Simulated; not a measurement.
# PdCoO2, PBE: a self-consistent calculation at fixed positions

Program: an electronic-structure code (development build), plane waves with its own PAW datasets. The cell matches entry 4515175 of the Crystallography Open Database, at 1.037 times its volume per atom.

## Input

Lengths are in Å, energies in eV and positions fractional. Keys for the starting density, mixing and convergence are left out.

```yaml
crystal:
  lattice:
    - [1.439935, 2.494039, 0.0]
    - [-1.439935, 2.494039, 0.0]
    - [0.0, -1.662693, 6.033051]
  atoms:
    - { symbol: Pd, position: [0.0, 0.0, 0.0] }
    - { symbol: Co, position: [0.5, 0.5, 0.5] }
    - { symbol: O, position: [0.11215, 0.11215, 0.33645] }
    - { symbol: O, position: [0.88785, 0.88785, 0.66355] }
kpoints:
  mp_grid: { grid: [7, 7, 3], shift: [0.0, 0.0, 0.0] }
magnetization:
  spin_polarized: true
  magnetic_field: -2.08
scf:
  occupations: { method: methfessel_paxton, width: 0.2532 }
hamiltonian:
  pseudopotentials: { kind: paw }
  xc: pbe
basis:
  ecutwfc: 420
```

## Result

- Free energy: -13232.2565 eV per cell, -3308.0641 eV per atom (its zero depends on the PAW datasets)
- Energy extrapolated to zero smearing: -13232.2544 eV per cell
- Valence electrons: 47
- k-points at the start of the run: 44
- Spin: collinear, with every site's spin moment under 0.01 μB

Electrons near each atom are the smooth valence density's integral over a sphere (radii in Å: Pd 1.40, Co 1.39, O 0.95). The spheres may overlap, only waves up to 11 Å⁻¹ are summed, and the values aren't ionic charges.

| Atom | Electrons |
|---|---|
| Pd 1 | 17.28 |
| Co 2 | 17.67 |
| O 3 | 5.68 |
| O 4 | 5.68 |

Long-wave Fourier components of the smooth valence density, as its integral over the cell times exp(-iG·r), in electrons:

| h k l | d, Å | Re | Im |
|---|---|---|---|
| 0 0 1 | 6.033 | -5.29 | 0.00 |
| 0 0 2 | 3.017 | 20.1 | 0.00 |
| 0 1 0 | 2.471 | 4.20 | 0.00 |
| 1 0 0 | 2.471 | 4.20 | 0.00 |
| 1 1 -1 | 2.471 | 4.20 | 0.00 |
| 0 1 -1 | 2.404 | 21.5 | 0.00 |
| 1 0 -1 | 2.404 | 21.5 | 0.00 |
| 1 1 0 | 2.404 | 21.5 | 0.00 |
| 0 1 1 | 2.184 | 12.3 | 0.00 |
| 1 0 1 | 2.184 | 12.3 | 0.00 |
| 1 1 -2 | 2.184 | 12.3 | 0.00 |
| 0 1 -2 | 2.054 | -7.78 | 0.00 |
| 1 0 -2 | 2.054 | -7.78 | 0.00 |
| 1 1 1 | 2.054 | -7.78 | 0.00 |

This state isn't known to be the ground state.
